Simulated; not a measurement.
# Cr4V2C4, a composed functional: a self-consistent calculation at fixed positions

Program: an electronic-structure code (development build), plane waves with its own PAW datasets. The cell is a slab in vacuum. It was generated, and needn't be a real material.

## Input

Lengths are in Å, energies in eV and positions fractional. Keys for the starting density, mixing and convergence are left out.

```yaml
crystal:
  lattice:
    - [7.226342, 0.0, 0.0]
    - [0.012729, 2.927024, 0.0]
    - [0.0, 0.0, 20.67910404]
  atoms:
    - { symbol: Cr, position: [0.933242, 0.171085, 0.41104295] }
    - { symbol: Cr, position: [0.433287, 0.194733, 0.54008585] }
    - { symbol: Cr, position: [0.06446, 0.226371, 0.5460836] }
    - { symbol: Cr, position: [0.560603, 0.155468, 0.41376787] }
    - { symbol: V, position: [0.739024, 0.778256, 0.51708731] }
    - { symbol: V, position: [0.25466, 0.761087, 0.43450319] }
    - { symbol: C, position: [0.753973, 0.255617, 0.58595328] }
    - { symbol: C, position: [0.248497, 0.7557, 0.58895705] }
    - { symbol: C, position: [0.018296, 0.704894, 0.47485718] }
    - { symbol: C, position: [0.516002, 0.676675, 0.47099851] }
kpoints:
  mp_grid: { grid: [3, 6, 1], shift: [0.0, 0.5, 0.0] }
magnetization:
  spin_polarized: false
scf:
  occupations: { method: fermi_dirac }
  lower_state_search: "off"
hamiltonian:
  pseudopotentials: { kind: paw }
  xc:
    exchange: { pbe: { weight: 1.0, kappa: 1.263, mu: 0.2637 } }
    correlation: pbesol
efield:
  axis: 3
  dipole_correction: true
  amplitude: 0.296
basis:
  ecutwfc: 420
```

## Result

- Free energy: -20482.0200 eV per cell, -2048.2020 eV per atom (its zero depends on the PAW datasets)
- Energy extrapolated to zero smearing: -20481.8259 eV per cell
- Valence electrons: 98
- k-points at the start of the run: 9
- Spin: not polarised

Electrons near each atom are the smooth valence density's integral over a sphere (radii in Å: Cr 1.40, V 1.40, C 1.06). The spheres may overlap, only waves up to 11 Å⁻¹ are summed, and the values aren't ionic charges.

| Atom | Electrons |
|---|---|
| Cr 1 | 13.40 |
| Cr 2 | 13.60 |
| Cr 3 | 13.60 |
| Cr 4 | 13.82 |
| V 5 | 12.93 |
| V 6 | 12.51 |
| C 7 | 3.48 |
| C 8 | 3.45 |
| C 9 | 4.01 |
| C 10 | 4.24 |

Long-wave Fourier components of the smooth valence density, as its integral over the cell times exp(-iG·r), in electrons:

| h k l | d, Å | Re | Im |
|---|---|---|---|
| 0 0 1 | 20.679 | -89.3 | -8.06 |
| 0 0 2 | 10.340 | 66.3 | 12.3 |
| 1 0 0 | 7.226 | -1.18 | -0.33 |
| 0 0 3 | 6.893 | -36.3 | -10.8 |
| 1 0 1 | 6.822 | 3.33 | 1.06 |
| 1 0 -1 | 6.822 | -0.65 | -0.09 |
| 1 0 2 | 5.923 | -4.68 | -1.81 |
| 1 0 -2 | 5.923 | 1.25 | 0.39 |
| 0 0 4 | 5.170 | 7.65 | 3.67 |
| 1 0 3 | 4.988 | 4.51 | 1.99 |
| 1 0 -3 | 4.988 | -0.30 | -1.02 |
| 1 0 4 | 4.205 | -2.80 | -0.95 |
| 1 0 -4 | 4.205 | -1.82 | 2.36 |
| 0 0 5 | 4.136 | 13.2 | 6.81 |

This state isn't known to be the ground state.
